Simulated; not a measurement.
# PtO3Fe2, r2SCAN0: a self-consistent calculation at fixed positions

Program: an electronic-structure code (development build), plane waves with its own PAW datasets. The cell is a known structure type with other elements put in, at an estimated volume. It was generated, and needn't be a real material.

## Input

Lengths are in Å, energies in eV and positions fractional. Keys for the starting density, mixing and convergence are left out.

```yaml
crystal:
  lattice:
    - [2.91305, 0.0, 0.0]
    - [-1.456525, 2.522776, 0.0]
    - [0.0, 0.0, 7.43607]
  atoms:
    - { symbol: Pt, position: [0.0, 0.0, 0.5] }
    - { symbol: O, position: [0.33333, 0.66667, 0.665] }
    - { symbol: O, position: [0.66667, 0.33333, 0.335] }
    - { symbol: O, position: [0.0, 0.0, 0.0] }
    - { symbol: Fe, position: [0.33333, 0.66667, 0.1647] }
    - { symbol: Fe, position: [0.66667, 0.33333, 0.8353] }
kpoints:
  mp_grid: { grid: [4, 4, 1], shift: [0, 0, 0] }
magnetization:
  spin_polarized: false
scf:
  occupations: { method: fermi_dirac, width: 0.0854 }
hamiltonian:
  pseudopotentials: { kind: paw }
  xc: r2scan0
basis:
  ecutwfc: 500
```

## Result

The hybrid ran on the mesh above. Its free energy and density were then corrected to a 7×7×3 mesh, by adding the change that an r2SCAN run showed between the two meshes.

- Free energy: -23196.5566 eV per cell, -3866.0928 eV per atom (its zero depends on the PAW datasets)
- Valence electrons: 68
- k-points at the start of the run: 4
- Spin: not polarised

Electrons near each atom are the smooth valence density's integral over a sphere (radii in Å: Pt 1.40, O 0.95, Fe 1.40). The spheres may overlap, only waves up to 11 Å⁻¹ are summed, and the values aren't ionic charges.

| Atom | Electrons |
|---|---|
| Pt 1 | 17.53 |
| O 2 | 5.85 |
| O 3 | 5.85 |
| O 4 | 5.80 |
| Fe 5 | 15.87 |
| Fe 6 | 15.87 |

Long-wave Fourier components of the smooth valence density, as its integral over the cell times exp(-iG·r), in electrons:

| h k l | d, Å | Re | Im |
|---|---|---|---|
| 0 0 1 | 7.436 | -1.17 | 0.00 |
| 0 0 2 | 3.718 | 0.88 | 0.00 |
| 1 0 0 | 2.523 | -1.16 | 0.00 |
| 1 -1 0 | 2.523 | -1.16 | 0.00 |
| 0 1 0 | 2.523 | -1.16 | 0.00 |
| 0 0 3 | 2.479 | -17.6 | 0.00 |
| 0 1 1 | 2.389 | 1.26 | 0.00 |
| 0 1 -1 | 2.389 | -17.1 | 0.00 |
| 1 0 1 | 2.389 | -17.1 | 0.00 |
| 1 0 -1 | 2.389 | 1.26 | 0.00 |
| 1 -1 1 | 2.389 | 1.26 | 0.00 |
| 1 -1 -1 | 2.389 | -17.1 | 0.00 |
| 1 0 2 | 2.088 | -2.31 | 0.00 |
| 1 0 -2 | 2.088 | 34.2 | 0.00 |

This state isn't known to be the ground state.
